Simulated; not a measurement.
# Ag2Hg2As2S6, r2SCAN: a self-consistent calculation at fixed positions

Program: an electronic-structure code (development build), plane waves with its own PAW datasets. The cell is strained, with displaced atoms. It was generated, and needn't be a real material.

## Input

Lengths are in Å, energies in eV and positions fractional. Keys for the starting density, mixing and convergence are left out.

```yaml
crystal:
  lattice:
    - [-7.806066, -0.097195, 0.14361]
    - [-1.552425, -5.70234, 3.056718]
    - [-1.410567, 5.622397, 2.973308]
  atoms:
    - { symbol: Ag, position: [0.732174, 0.98753, 0.031757] }
    - { symbol: Ag, position: [0.240582, 0.000582, 0.953672] }
    - { symbol: Hg, position: [0.214725, 0.675404, 0.331451] }
    - { symbol: Hg, position: [0.686591, 0.363092, 0.714579] }
    - { symbol: As, position: [0.744192, 0.663636, 0.33812] }
    - { symbol: As, position: [0.234016, 0.362892, 0.687697] }
    - { symbol: S, position: [0.562477, 0.455447, 0.452356] }
    - { symbol: S, position: [0.110524, 0.418033, 0.386297] }
    - { symbol: S, position: [0.034574, 0.142817, 0.723643] }
    - { symbol: S, position: [0.513038, 0.801862, 0.232316] }
    - { symbol: S, position: [0.564616, 0.029166, 0.807023] }
    - { symbol: S, position: [0.0572, 0.800599, 0.009348] }
kpoints:
  mp_grid: { grid: [3, 4, 4], shift: [0.5, 0.0, 0.5] }
magnetization:
  spin_polarized: false
scf:
  occupations: { method: fermi_dirac }
  lower_state_search: "off"
hamiltonian:
  pseudopotentials: { kind: paw }
  xc: r2scan
basis:
  ecutwfc: 500
```

## Result

- Free energy: -58027.7629 eV per cell, -4835.6469 eV per atom (its zero depends on the PAW datasets)
- Energy extrapolated to zero smearing: -58027.7617 eV per cell
- Valence electrons: 144
- k-points at the start of the run: 24
- Spin: not polarised

Electrons near each atom are the smooth valence density's integral over a sphere (radii in Å: Ag 1.40, Hg 1.40, As 1.40, S 1.32). The spheres may overlap, only waves up to 11 Å⁻¹ are summed, and the values aren't ionic charges.

| Atom | Electrons |
|---|---|
| Ag 1 | 18.19 |
| Ag 2 | 18.15 |
| Hg 3 | 18.68 |
| Hg 4 | 18.51 |
| As 5 | 13.88 |
| As 6 | 13.78 |
| S 7 | 5.31 |
| S 8 | 5.44 |
| S 9 | 5.24 |
| S 10 | 5.34 |
| S 11 | 5.37 |
| S 12 | 5.42 |

Long-wave Fourier components of the smooth valence density, as the integral over the cell of the density times exp(-iG·r), in electrons:

| h k l | d, Å | Re | Im |
|---|---|---|---|
| 1 0 0 | 6.942 | -3.90 | -2.75 |
| 0 1 -1 | 5.661 | 3.49 | -2.15 |
| 1 1 0 | 5.447 | 5.01 | 3.72 |
| 1 0 1 | 5.319 | 0.64 | -0.87 |
| 0 1 0 | 5.315 | 1.19 | 5.51 |
| 0 0 1 | 5.253 | 6.35 | 3.83 |
| 1 1 -1 | 4.421 | -9.44 | -4.65 |
| 1 -1 1 | 4.353 | 10.2 | 3.08 |
| 2 1 0 | 3.688 | -3.81 | 3.10 |
| 2 0 1 | 3.628 | -2.24 | 3.84 |
| 1 -1 0 | 3.567 | -2.67 | -2.88 |
| 1 0 -1 | 3.566 | 0.79 | 5.92 |
| 2 0 0 | 3.471 | -57.1 | -35.3 |
| 1 1 1 | 3.357 | 4.57 | 5.42 |

This state isn't known to be the ground state.
